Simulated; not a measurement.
# C3H6, PBE: a self-consistent calculation at fixed positions

Program: an electronic-structure code (development build), plane waves with its own PAW datasets. The cell is a crystal's, with a point defect. It was generated, and needn't be a real material. It carries a charge of +1 e.

## Input

Lengths are in Å, energies in eV and positions fractional. Keys for the starting density, mixing and convergence are left out.

```yaml
crystal:
  lattice:
    - [3.695813, 3.130974, -0.031961]
    - [3.721053, -3.158965, 0.085575]
    - [0.780092, 0.069819, -4.078271]
  atoms:
    - { symbol: C, position: [0.093819, 0.058025, 0.910977] }
    - { symbol: C, position: [0.926149, 0.912883, 0.084355] }
    - { symbol: C, position: [0.718988, 0.732569, 0.283461] }
    - { symbol: H, position: [0.276565, 0.270004, 0.440799] }
    - { symbol: H, position: [0.729434, 0.74613, 0.55318] }
    - { symbol: H, position: [0.490018, 0.223111, 0.768881] }
    - { symbol: H, position: [0.783197, 0.509205, 0.227237] }
    - { symbol: H, position: [0.513646, 0.781952, 0.227366] }
    - { symbol: H, position: [0.215624, 0.484991, 0.760721] }
kpoints:
  mp_grid: { grid: [4, 4, 5], shift: [0.0, 0.5, 0.5] }
magnetization:
  spin_polarized: false
scf:
  occupations: { method: fermi_dirac }
  lower_state_search: "off"
hamiltonian:
  pseudopotentials: { kind: paw }
  xc: pbe
total_charge: 1
basis:
  ecutwfc: 420
```

## Result

- Free energy: -836.3980 eV per cell, -92.9331 eV per atom (its zero depends on the PAW datasets)
- Energy extrapolated to zero smearing: -836.3361 eV per cell
- Valence electrons: 17
- k-points at the start of the run: 40
- Spin: not polarised

Electrons near each atom are the smooth valence density's integral over a sphere (radii in Å: C 1.06, H 0.66). The spheres may overlap, only waves up to 11 Å⁻¹ are summed, and the values aren't ionic charges.

| Atom | Electrons |
|---|---|
| C 1 | 3.91 |
| C 2 | 4.25 |
| C 3 | 4.51 |
| H 4 | 0.33 |
| H 5 | 0.79 |
| H 6 | 0.33 |
| H 7 | 0.81 |
| H 8 | 0.91 |
| H 9 | 0.34 |

Long-wave Fourier components of the smooth valence density, as the integral over the cell of the density times exp(-iG·r), in electrons:

| h k l | d, Å | Re | Im |
|---|---|---|---|
| 0 1 0 | 4.796 | 3.98 | 3.95 |
| 1 0 0 | 4.729 | 3.42 | 3.02 |
| 0 0 1 | 4.082 | 3.31 | -3.04 |
| 1 1 0 | 3.647 | -1.53 | -1.16 |
| 1 0 1 | 3.338 | 8.56 | -0.23 |
| 0 1 1 | 3.259 | 8.26 | 0.26 |
| 1 -1 0 | 3.143 | 8.02 | -0.44 |
| 1 1 1 | 3.003 | 2.75 | 2.44 |
| 0 1 -1 | 2.977 | -0.62 | -0.86 |
| 1 0 -1 | 2.890 | -0.80 | -1.35 |
| 1 -1 1 | 2.535 | 2.04 | -2.25 |
| 1 1 -1 | 2.504 | 3.76 | -1.82 |
| 1 -1 -1 | 2.448 | 1.40 | 1.03 |
| 0 2 0 | 2.398 | -0.46 | 0.18 |

This state isn't known to be the ground state.
